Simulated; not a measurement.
# TbBPd3, PBE: a self-consistent calculation at fixed positions

Program: an electronic-structure code (development build), plane waves with its own PAW datasets. The cell is strained, with displaced atoms. It was generated, and needn't be a real material.

## Input

Lengths are in Å, energies in eV and positions fractional. Keys for the starting density, mixing and convergence are left out.

```yaml
crystal:
  lattice:
    - [4.254528, 0.084782, -0.031936]
    - [0.084782, 4.244102, -0.010648]
    - [-0.031936, -0.010648, 4.242287]
  atoms:
    - { symbol: Tb, position: [0.04964, 0.030558, 0.999635] }
    - { symbol: B, position: [0.520842, 0.430181, 0.512897] }
    - { symbol: Pd, position: [0.01331, 0.497713, 0.517072] }
    - { symbol: Pd, position: [0.494151, 0.967463, 0.490294] }
    - { symbol: Pd, position: [0.505426, 0.5084, 0.011908] }
kpoints:
  mp_grid: { grid: [4, 4, 4], shift: [0.5, 0.5, 0.0] }
magnetization:
  spin_polarized: false
scf:
  occupations: { method: fermi_dirac }
  lower_state_search: "off"
hamiltonian:
  pseudopotentials: { kind: paw }
  xc: pbe
basis:
  ecutwfc: 420
```

## Result

- Free energy: -31015.7040 eV per cell, -6203.1408 eV per atom (its zero depends on the PAW datasets)
- Energy extrapolated to zero smearing: -31015.2471 eV per cell
- Valence electrons: 76
- k-points at the start of the run: 32
- Spin: not polarised

Electrons near each atom are the smooth valence density's integral over a sphere (radii in Å: Tb 1.40, B 1.15, Pd 1.40). The spheres may overlap, only waves up to 11 Å⁻¹ are summed, and the values aren't ionic charges.

| Atom | Electrons |
|---|---|
| Tb 1 | 16.97 |
| B 2 | 3.22 |
| Pd 3 | 17.51 |
| Pd 4 | 17.58 |
| Pd 5 | 17.52 |

Long-wave Fourier components of the smooth valence density, as its integral over the cell times exp(-iG·r), in electrons:

| h k l | d, Å | Re | Im |
|---|---|---|---|
| 1 0 0 | 4.252 | -2.63 | -5.42 |
| 0 0 1 | 4.242 | -1.84 | -0.21 |
| 0 1 0 | 4.242 | -2.28 | -0.18 |
| 1 1 0 | 3.064 | 0.15 | -8.32 |
| 1 0 -1 | 3.026 | 0.78 | -4.75 |
| 0 1 -1 | 3.006 | 0.95 | -2.04 |
| 0 1 1 | 2.993 | 1.47 | -4.34 |
| 1 0 1 | 2.981 | 0.95 | 0.76 |
| 1 -1 0 | 2.945 | 1.20 | 1.13 |
| 1 1 -1 | 2.501 | 37.1 | -3.19 |
| 1 1 1 | 2.468 | 36.0 | -5.32 |
| 1 -1 -1 | 2.427 | 37.1 | -1.91 |
| 1 -1 1 | 2.411 | 36.9 | -4.03 |
| 2 0 0 | 2.126 | 31.3 | -6.32 |

This state isn't known to be the ground state.
